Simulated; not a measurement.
# PrSi2Os2H3CaNi, r2SCAN: a self-consistent calculation at fixed positions

Program: an electronic-structure code (development build), plane waves with its own PAW datasets. The cell is a stack of two films. It was generated, and needn't be a real material.

## Input

Lengths are in Å, energies in eV and positions fractional. Keys for the starting density, mixing and convergence are left out.

```yaml
crystal:
  lattice:
    - [3.76332, 0.043835, -0.00885]
    - [0.043835, 3.754459, 0.039848]
    - [-0.021799, 0.098153, 9.295022]
  atoms:
    - { symbol: Pr, position: [0.165702, 0.327229, 0.081072] }
    - { symbol: Si, position: [0.666057, 0.829792, 0.238539] }
    - { symbol: Si, position: [0.163622, 0.336388, 0.528801] }
    - { symbol: Os, position: [0.163761, 0.826245, 0.38425] }
    - { symbol: Os, position: [0.675733, 0.334461, 0.382744] }
    - { symbol: H, position: [0.573046, 0.048432, 0.718933] }
    - { symbol: H, position: [0.084658, 0.552745, 0.721566] }
    - { symbol: H, position: [0.085948, 0.049551, 0.874578] }
    - { symbol: Ca, position: [0.574333, 0.54603, 0.879283] }
    - { symbol: Ni, position: [0.081398, 0.059321, 0.719042] }
kpoints:
  mp_grid: { grid: [5, 5, 2], shift: [0.0, 0.5, 0.0] }
magnetization:
  spin_polarized: false
scf:
  occupations: { method: fermi_dirac }
  lower_state_search: standard
hamiltonian:
  pseudopotentials: { kind: paw }
  xc: r2scan
basis:
  ecutwfc: 500
```

## Result

- Free energy: -38734.7886 eV per cell, -3873.4789 eV per atom (its zero depends on the PAW datasets)
- Energy extrapolated to zero smearing: -38734.5815 eV per cell
- Valence electrons: 84
- k-points at the start of the run: 26
- Spin: not polarised

Electrons near each atom are the smooth valence density's integral over a sphere (radii in Å: Pr 1.40, Si 1.40, Os 1.40, H 0.66, Ca 1.40, Ni 1.38). The spheres may overlap, only waves up to 11 Å⁻¹ are summed, and the values aren't ionic charges.

| Atom | Electrons |
|---|---|
| Pr 1 | 10.65 |
| Si 2 | 4.46 |
| Si 3 | 4.63 |
| Os 4 | 15.51 |
| Os 5 | 15.52 |
| H 6 | 0.63 |
| H 7 | 0.64 |
| H 8 | 0.77 |
| Ca 9 | 8.73 |
| Ni 10 | 18.17 |

Long-wave Fourier components of the smooth valence density, as its integral over the cell times exp(-iG·r), in electrons:

| h k l | d, Å | Re | Im |
|---|---|---|---|
| 0 0 1 | 9.293 | -11.7 | -2.72 |
| 0 0 2 | 4.647 | -8.71 | 17.9 |
| 1 0 0 | 3.763 | 12.1 | -10.7 |
| 0 1 0 | 3.753 | 4.42 | -9.93 |
| 0 1 1 | 3.506 | -5.15 | 8.81 |
| 1 0 -1 | 3.494 | -8.99 | -8.66 |
| 1 0 1 | 3.481 | -0.07 | 7.06 |
| 0 1 -1 | 3.455 | -11.0 | -12.6 |
| 0 0 3 | 3.098 | 14.1 | -27.2 |
| 0 1 2 | 2.950 | -22.0 | -7.10 |
| 1 0 -2 | 2.931 | 0.43 | 12.5 |
| 1 0 2 | 2.917 | -17.5 | -8.44 |
| 0 1 -2 | 2.890 | -6.56 | 8.22 |
| 1 1 0 | 2.689 | 21.3 | -13.3 |

This state isn't known to be the ground state.
